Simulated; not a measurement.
# Na3Ag3Ca3, PBE with spin-orbit coupling: a self-consistent calculation at fixed positions

Program: an electronic-structure code (development build), plane waves with its own PAW datasets. The cell is a known structure type with other elements put in, then strained and with its atoms displaced. It was generated, and needn't be a real material.

## Input

Lengths are in Å, energies in eV and positions fractional. Keys for the starting density, mixing and convergence are left out.

```yaml
crystal:
  lattice:
    - [6.966798, 0.113003, 0.029075]
    - [-3.385535, 6.157622, -0.034407]
    - [0.017226, -0.013594, 4.384289]
  atoms:
    - { symbol: Na, position: [0.363062, 0.661884, 0.002547] }
    - { symbol: Na, position: [0.654189, 0.330239, 0.032053] }
    - { symbol: Ag, position: [0.237339, 0.991215, 0.992098] }
    - { symbol: Ag, position: [0.750622, 0.757838, 0.991107] }
    - { symbol: Ag, position: [0.009593, 0.274049, 0.974778] }
    - { symbol: Ca, position: [0.590317, 0.999027, 0.535021] }
    - { symbol: Ca, position: [0.435264, 0.435865, 0.477343] }
    - { symbol: Ca, position: [0.016697, 0.589215, 0.508589] }
    - { symbol: Na, position: [0.996202, 0.000816, 0.515335] }
kpoints:
  mp_grid: { grid: [3, 3, 4], shift: [0.0, 0.5, 0.5] }
magnetization:
  noncollinear: true
  spin_orbit: true
scf:
  occupations: { method: methfessel_paxton, width: 0.1185 }
hamiltonian:
  pseudopotentials: { kind: paw_fr }
  xc: pbe
basis:
  ecutwfc: 420
```

## Result

- Free energy: -32686.4320 eV per cell, -3631.8258 eV per atom (its zero depends on the PAW datasets)
- Energy extrapolated to zero smearing: -32686.4324 eV per cell
- Valence electrons: 114
- k-points at the start of the run: 18
- Spin: spinor wavefunctions, with every site's spin moment under 0.01 μB

Electrons near each atom are the smooth valence density's integral over a sphere (radii in Å: Na 1.40, Ag 1.40, Ca 1.40). The spheres may overlap, only waves up to 11 Å⁻¹ are summed, and the values aren't ionic charges.

| Atom | Electrons |
|---|---|
| Na 1 | 8.73 |
| Na 2 | 8.62 |
| Ag 3 | 18.10 |
| Ag 4 | 18.15 |
| Ag 5 | 18.11 |
| Ca 6 | 8.49 |
| Ca 7 | 8.51 |
| Ca 8 | 8.48 |
| Na 9 | 8.59 |

Long-wave Fourier components of the smooth valence density, as its integral over the cell times exp(-iG·r), in electrons:

| h k l | d, Å | Re | Im |
|---|---|---|---|
| 0 1 0 | 6.212 | 8.86 | 2.11 |
| 1 0 0 | 6.159 | 10.3 | 0.06 |
| 1 -1 0 | 5.993 | 11.8 | 2.31 |
| 0 0 1 | 4.384 | 32.4 | 4.17 |
| 1 1 0 | 3.610 | -0.16 | -15.6 |
| 0 1 -1 | 3.593 | 3.79 | -3.65 |
| 1 0 1 | 3.579 | 4.19 | 3.03 |
| 0 1 1 | 3.571 | 3.17 | 3.84 |
| 1 0 -1 | 3.565 | 4.07 | -4.65 |
| 1 -1 1 | 3.556 | 2.07 | -0.26 |
| 1 -1 -1 | 3.521 | 8.65 | 0.57 |
| 1 -2 0 | 3.510 | 0.47 | -21.3 |
| 2 -1 0 | 3.482 | -3.49 | 14.7 |
| 0 2 0 | 3.106 | -0.06 | 5.19 |

This state isn't known to be the ground state.
